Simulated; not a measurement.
# In2Co3S2, revPBE: a self-consistent calculation at fixed positions

Program: an electronic-structure code (development build), plane waves with its own PAW datasets. The cell is strained, with displaced atoms. It was generated, and needn't be a real material.

## Input

Lengths are in Å, energies in eV and positions fractional. Keys for the starting density, mixing and convergence are left out.

```yaml
crystal:
  lattice:
    - [-0.108027, -2.958948, 4.41309]
    - [2.685243, -1.640188, -4.5237]
    - [2.852317, 1.660107, 4.401579]
  atoms:
    - { symbol: In, position: [0.999699, 0.001192, 0.996361] }
    - { symbol: Co, position: [0.001655, 0.500346, 0.500234], spin: 3, spin_axis: [0.48081, -0.53412, -0.69537] }
    - { symbol: Co, position: [0.489687, 0.991589, 0.495817], spin: 3, spin_axis: [-0.20343, -0.40611, 0.89089] }
    - { symbol: Co, position: [0.999796, 0.989709, 0.501694], spin: 3, spin_axis: [0.5945, 0.76858, -0.23634] }
    - { symbol: S, position: [0.728651, 0.274781, 0.836735] }
    - { symbol: S, position: [0.292541, 0.72078, 0.147441] }
    - { symbol: In, position: [0.492898, 0.491218, 0.501324] }
kpoints:
  mp_grid: { grid: [4, 4, 4], shift: [0.5, 0.5, 0.5] }
magnetization:
  noncollinear: true
  spin_orbit: false
scf:
  occupations: { method: fermi_dirac }
hamiltonian:
  pseudopotentials: { kind: paw }
  xc: revpbe
basis:
  ecutwfc: 420
```

## Result

- Free energy: -28407.5580 eV per cell, -4058.2226 eV per atom (its zero depends on the PAW datasets)
- Energy extrapolated to zero smearing: -28407.4628 eV per cell
- Valence electrons: 89
- k-points at the start of the run: 64
- Spin: spinor wavefunctions, with every site's spin moment under 0.01 μB

Electrons near each atom are the smooth valence density's integral over a sphere (radii in Å: In 1.40, Co 1.39, S 1.32). The spheres may overlap, only waves up to 11 Å⁻¹ are summed, and the values aren't ionic charges.

| Atom | Electrons |
|---|---|
| In 1 | 11.41 |
| Co 2 | 16.98 |
| Co 3 | 17.12 |
| Co 4 | 16.99 |
| S 5 | 5.51 |
| S 6 | 5.54 |
| In 7 | 11.54 |

Long-wave Fourier components of the smooth valence density, as its integral over the cell times exp(-iG·r), in electrons:

| h k l | d, Å | Re | Im |
|---|---|---|---|
| 0 0 1 | 4.554 | -39.7 | 0.34 |
| 1 -1 1 | 4.444 | 12.9 | 2.07 |
| 0 1 0 | 4.439 | 13.2 | 1.12 |
| 1 0 0 | 4.304 | 13.0 | -1.38 |
| 1 -1 0 | 3.912 | -2.63 | -0.42 |
| 0 1 -1 | 3.857 | -2.43 | -0.91 |
| 1 0 1 | 3.753 | -2.57 | 2.23 |
| 0 1 1 | 2.766 | 5.13 | -1.00 |
| 1 -2 1 | 2.755 | 6.31 | 1.16 |
| 1 -1 2 | 2.749 | 4.81 | -1.42 |
| 1 0 -1 | 2.738 | 4.83 | 0.29 |
| 2 -1 1 | 2.653 | 5.71 | -0.60 |
| 1 1 0 | 2.634 | 5.56 | -0.06 |
| 1 -1 -1 | 2.380 | 8.29 | 0.59 |

This state isn't known to be the ground state.
